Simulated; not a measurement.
# Pt4As4Ca4Pb2Sb2, r2SCAN: a self-consistent calculation at fixed positions

Program: an electronic-structure code (development build), plane waves with its own PAW datasets. The cell is a stack of two films. It was generated, and needn't be a real material.

## Input

Lengths are in Å, energies in eV and positions fractional. Keys for the starting density, mixing and convergence are left out.

```yaml
crystal:
  lattice:
    - [4.349716, 0.007318, 0.004767]
    - [-0.011253, -6.5974, 0.013192]
    - [0.015222, -0.027394, 13.835606]
  atoms:
    - { symbol: Pt, position: [0.408494, 0.771133, 0.541942] }
    - { symbol: Pt, position: [0.856695, 0.709539, 0.224955] }
    - { symbol: Pt, position: [0.376662, 0.28875, 0.387072] }
    - { symbol: Pt, position: [0.869517, 0.213338, 0.069189] }
    - { symbol: As, position: [0.365774, 0.642826, 0.36319] }
    - { symbol: As, position: [0.893346, 0.815781, 0.044721] }
    - { symbol: As, position: [0.388095, 0.207379, 0.571926] }
    - { symbol: As, position: [0.846486, 0.311277, 0.27415] }
    - { symbol: Ca, position: [0.382643, 0.541763, 0.117432] }
    - { symbol: Ca, position: [0.885082, 0.977851, 0.410913] }
    - { symbol: Ca, position: [0.379544, 0.017064, 0.203415] }
    - { symbol: Ca, position: [0.87933, 0.455724, 0.505163] }
    - { symbol: Pb, position: [0.77353, 0.309565, 0.726451] }
    - { symbol: Pb, position: [0.22995, 0.821995, 0.873449] }
    - { symbol: Sb, position: [0.724733, 0.786458, 0.741567] }
    - { symbol: Sb, position: [0.25457, 0.334178, 0.888371] }
kpoints:
  mp_grid: { grid: [4, 3, 2], shift: [0.5, 0.5, 0.5] }
magnetization:
  spin_polarized: false
scf:
  occupations: { method: fermi_dirac }
  lower_state_search: "off"
hamiltonian:
  pseudopotentials: { kind: paw }
  xc: r2scan
basis:
  ecutwfc: 500
```

## Result

- Free energy: -113739.1284 eV per cell, -7108.6955 eV per atom (its zero depends on the PAW datasets)
- Energy extrapolated to zero smearing: -113738.9742 eV per cell
- Valence electrons: 230
- k-points at the start of the run: 12
- Spin: not polarised

Electrons near each atom are the smooth valence density's integral over a sphere (radii in Å: Pt 1.40, As 1.40, Ca 1.40, Pb 1.40, Sb 1.40). The spheres may overlap, only waves up to 11 Å⁻¹ are summed, and the values aren't ionic charges.

| Atom | Electrons |
|---|---|
| Pt 1 | 16.85 |
| Pt 2 | 17.04 |
| Pt 3 | 17.21 |
| Pt 4 | 16.82 |
| As 5 | 14.17 |
| As 6 | 14.04 |
| As 7 | 14.01 |
| As 8 | 14.08 |
| Ca 9 | 8.50 |
| Ca 10 | 8.49 |
| Ca 11 | 8.48 |
| Ca 12 | 8.58 |
| Pb 13 | 11.97 |
| Pb 14 | 12.04 |
| Sb 15 | 13.06 |
| Sb 16 | 12.97 |

Long-wave Fourier components of the smooth valence density, as its integral over the cell times exp(-iG·r), in electrons:

| h k l | d, Å | Re | Im |
|---|---|---|---|
| 0 0 1 | 13.835 | -12.5 | -28.4 |
| 0 0 2 | 6.918 | -0.23 | 4.09 |
| 0 1 0 | 6.597 | -8.87 | -1.20 |
| 0 1 1 | 5.964 | 6.72 | 13.5 |
| 0 1 -1 | 5.946 | 9.76 | -1.92 |
| 0 1 2 | 4.784 | 12.3 | -15.6 |
| 0 1 -2 | 4.765 | 3.16 | 5.37 |
| 0 0 3 | 4.612 | -7.73 | -7.20 |
| 1 0 0 | 4.350 | -3.72 | 4.27 |
| 1 0 1 | 4.152 | 42.6 | 2.69 |
| 1 0 -1 | 4.147 | 28.3 | 23.1 |
| 0 1 3 | 3.787 | -4.40 | -16.0 |
| 0 1 -3 | 3.773 | 1.41 | -13.2 |
| 1 0 2 | 3.686 | 26.5 | -31.8 |

This state isn't known to be the ground state.
